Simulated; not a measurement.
# K2Al2Te8, r2SCAN: a self-consistent calculation at fixed positions

Program: an electronic-structure code (development build), plane waves with its own PAW datasets. The cell is disordered. It was generated, and needn't be a real material.

## Input

Lengths are in Å, energies in eV and positions fractional. Keys for the starting density, mixing and convergence are left out.

```yaml
crystal:
  lattice:
    - [7.08198, 0.500978, -0.126828]
    - [0.481845, 7.20136, 0.387396]
    - [-0.380017, 0.461976, 6.692195]
  atoms:
    - { symbol: K, position: [0.937604, 0.779151, 0.905592] }
    - { symbol: K, position: [0.239194, 0.419907, 0.286703] }
    - { symbol: Al, position: [0.970396, 0.249826, 0.961235] }
    - { symbol: Al, position: [0.499565, 0.336144, 0.912039] }
    - { symbol: Te, position: [0.497714, 0.068514, 0.605425] }
    - { symbol: Te, position: [0.074079, 0.070969, 0.548752] }
    - { symbol: Te, position: [0.791928, 0.769682, 0.391153] }
    - { symbol: Te, position: [0.525602, 0.684919, 0.05837] }
    - { symbol: Te, position: [0.743048, 0.403516, 0.603695] }
    - { symbol: Te, position: [0.727531, 0.177961, 0.269268] }
    - { symbol: Te, position: [0.249316, 0.974407, 0.185688] }
    - { symbol: Te, position: [0.328704, 0.670435, 0.663101] }
kpoints:
  mp_grid: { grid: [3, 3, 3], shift: [0.0, 0.5, 0.0] }
magnetization:
  spin_polarized: false
scf:
  occupations: { method: methfessel_paxton, width: 0.016 }
  lower_state_search: "off"
hamiltonian:
  pseudopotentials: { kind: paw }
  xc: r2scan
basis:
  ecutwfc: 500
```

## Result

- Free energy: -60123.2206 eV per cell, -5010.2684 eV per atom (its zero depends on the PAW datasets)
- Energy extrapolated to zero smearing: -60123.2205 eV per cell
- Valence electrons: 152
- k-points at the start of the run: 14
- Spin: not polarised

Electrons near each atom are the smooth valence density's integral over a sphere (radii in Å: K 1.40, Al 1.40, Te 1.40). The spheres may overlap, only waves up to 11 Å⁻¹ are summed, and the values aren't ionic charges.

| Atom | Electrons |
|---|---|
| K 1 | 7.89 |
| K 2 | 7.90 |
| Al 3 | 1.83 |
| Al 4 | 1.87 |
| Te 5 | 14.09 |
| Te 6 | 14.11 |
| Te 7 | 14.10 |
| Te 8 | 14.11 |
| Te 9 | 14.13 |
| Te 10 | 14.18 |
| Te 11 | 14.13 |
| Te 12 | 14.11 |

Long-wave Fourier components of the smooth valence density, as its integral over the cell times exp(-iG·r), in electrons:

| h k l | d, Å | Re | Im |
|---|---|---|---|
| 0 1 0 | 7.101 | 17.2 | 8.92 |
| 1 0 0 | 7.008 | -13.5 | 6.52 |
| 0 0 1 | 6.647 | -28.5 | -8.90 |
| 1 1 0 | 5.396 | 17.1 | -16.2 |
| 0 1 1 | 5.199 | -12.3 | 5.21 |
| 1 0 -1 | 5.046 | -10.9 | -5.68 |
| 1 -1 0 | 4.661 | 0.07 | -4.85 |
| 1 0 1 | 4.626 | -1.13 | -11.6 |
| 0 1 -1 | 4.567 | -4.70 | 26.8 |
| 1 1 1 | 4.255 | 2.60 | 3.95 |
| 1 1 -1 | 4.127 | -0.41 | -10.6 |
| 1 -1 -1 | 4.101 | 0.67 | 16.4 |
| 1 -1 1 | 3.584 | 9.39 | -2.48 |
| 0 2 0 | 3.550 | -6.18 | -17.9 |

This state isn't known to be the ground state.
